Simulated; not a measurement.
# OH2, r2SCAN: a self-consistent calculation at fixed positions

Program: an electronic-structure code (development build), plane waves with its own PAW datasets. The system is an isolated atom, molecule or cluster in a periodic box.

## Input

Lengths are in Å, energies in eV and positions fractional. Keys for the starting density, mixing and convergence are left out.

```yaml
crystal:
  lattice:
    - [11.254644, 0.0, 0.0]
    - [0.0, 11.097836, 0.0]
    - [0.0, 0.0, 11.609642]
  atoms:
    - { symbol: O, position: [0.536860616, 0.46968334, 0.513267941] }
    - { symbol: H, position: [0.463139384, 0.482435664, 0.551022459] }
    - { symbol: H, position: [0.535742895, 0.53031666, 0.448977541] }
kpoints:
  mp_grid: { grid: [1, 1, 1], shift: [0.0, 0.0, 0.0] }
magnetization:
  spin_polarized: false
scf:
  occupations: { method: fermi_dirac }
  lower_state_search: "off"
hamiltonian:
  pseudopotentials: { kind: paw }
  xc: r2scan
total_charge: 1
basis:
  ecutwfc: 500
```

## Result

- Free energy: -588.3565 eV per cell, -196.1188 eV per atom (its zero depends on the PAW datasets)
- Energy extrapolated to zero smearing: -588.2872 eV per cell
- Valence electrons: 7
- k-points at the start of the run: 1
- Spin: not polarised

Electrons near each atom are the smooth valence density's integral over a sphere (radii in Å: O 0.95, H 0.66). The spheres may overlap, only waves up to 11 Å⁻¹ are summed, and the values aren't ionic charges.

| Atom | Electrons |
|---|---|
| O 1 | 5.60 |
| H 2 | 1.05 |
| H 3 | 0.90 |

Long-wave Fourier components of the smooth valence density, as its integral over the cell times exp(-iG·r), in electrons:

| h k l | d, Å | Re | Im |
|---|---|---|---|
| 0 0 1 | 11.610 | -6.78 | 0.49 |
| 1 0 0 | 11.255 | -6.66 | 1.33 |
| 0 1 0 | 11.098 | -6.72 | -1.06 |
| 1 0 1 | 8.081 | 6.41 | -1.76 |
| 1 0 -1 | 8.081 | 6.50 | -0.83 |
| 0 1 1 | 8.022 | 6.66 | 0.57 |
| 0 1 -1 | 8.022 | 6.38 | 1.50 |
| 1 1 0 | 7.902 | 6.62 | -0.27 |
| 1 -1 0 | 7.902 | 6.17 | -2.27 |
| 1 1 1 | 6.532 | -6.51 | 0.73 |
| 1 1 -1 | 6.532 | -6.33 | -0.21 |
| 1 -1 1 | 6.532 | -5.81 | 2.63 |
| 1 -1 -1 | 6.532 | -6.15 | 1.79 |
| 0 0 2 | 5.805 | 6.18 | -0.91 |

This state isn't known to be the ground state.
